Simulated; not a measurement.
# O8Mo2Hg2, PBE: a self-consistent calculation at fixed positions

Program: an electronic-structure code (development build), plane waves with its own PAW datasets. The cell matches entry 2107005 of the Crystallography Open Database, at 0.994 times its volume per atom.

## Input

Lengths are in Å, energies in eV and positions fractional. Keys for the starting density, mixing and convergence are left out.

```yaml
crystal:
  lattice:
    - [0.0, 6.042705, 0.0]
    - [5.629546, -3.021353, 0.0]
    - [1.949254, 0.0, -4.759865]
  atoms:
    - { symbol: O, position: [0.1888, 0.1964, 0.968] }
    - { symbol: O, position: [0.9924, 0.8036, 0.532] }
    - { symbol: O, position: [0.8112, 0.8036, 0.032] }
    - { symbol: O, position: [0.0076, 0.1964, 0.468] }
    - { symbol: O, position: [0.4782, 0.2282, 0.5312] }
    - { symbol: O, position: [0.25, 0.7718, 0.9688] }
    - { symbol: O, position: [0.5218, 0.7718, 0.4688] }
    - { symbol: O, position: [0.75, 0.2282, 0.0312] }
    - { symbol: Mo, position: [0.18801, 1.0, 0.75] }
    - { symbol: Mo, position: [0.81199, 0.0, 0.25] }
    - { symbol: Hg, position: [0.5, 0.5, 0.0] }
    - { symbol: Hg, position: [0.0, 0.5, 0.5] }
kpoints:
  mp_grid: { grid: [4, 4, 4], shift: [0.0, 0.0, 0.0] }
magnetization:
  spin_polarized: false
scf:
  occupations: { method: fermi_dirac }
  lower_state_search: "off"
hamiltonian:
  pseudopotentials: { kind: paw }
  xc: pbe
basis:
  ecutwfc: 420
```

## Result

- Free energy: -42075.7226 eV per cell, -3506.3102 eV per atom (its zero depends on the PAW datasets)
- Energy extrapolated to zero smearing: -42075.7226 eV per cell
- Valence electrons: 116
- k-points at the start of the run: 24
- Spin: not polarised

Electrons near each atom are the smooth valence density's integral over a sphere (radii in Å: O 0.95, Mo 1.40, Hg 1.40). The spheres may overlap, only waves up to 11 Å⁻¹ are summed, and the values aren't ionic charges.

| Atom | Electrons |
|---|---|
| O 1 | 5.75 |
| O 2 | 5.75 |
| O 3 | 5.75 |
| O 4 | 5.75 |
| O 5 | 5.72 |
| O 6 | 5.72 |
| O 7 | 5.72 |
| O 8 | 5.72 |
| Mo 9 | 14.13 |
| Mo 10 | 14.13 |
| Hg 11 | 18.63 |
| Hg 12 | 18.63 |

Long-wave Fourier components of the smooth valence density, as its integral over the cell times exp(-iG·r), in electrons:

| h k l | d, Å | Re | Im |
|---|---|---|---|
| 1 0 0 | 5.227 | 12.4 | 0.00 |
| 1 -1 0 | 5.227 | 12.4 | 0.00 |
| 0 1 0 | 5.210 | -1.33 | 0.00 |
| 1 0 1 | 3.909 | -4.69 | 0.00 |
| 1 -1 -1 | 3.909 | 4.69 | 0.00 |
| 1 0 -1 | 3.227 | -41.4 | 0.00 |
| 1 -1 1 | 3.227 | 41.4 | 0.00 |
| 1 1 1 | 3.035 | 39.2 | 0.00 |
| 1 -2 -1 | 3.035 | -39.2 | 0.00 |
| 2 -1 0 | 3.021 | -30.8 | 0.00 |
| 1 -2 0 | 3.011 | 7.91 | 0.00 |
| 1 1 0 | 3.011 | 7.91 | 0.00 |
| 2 0 0 | 2.614 | 14.7 | 0.00 |
| 2 -2 0 | 2.614 | 14.7 | 0.00 |

This state isn't known to be the ground state.
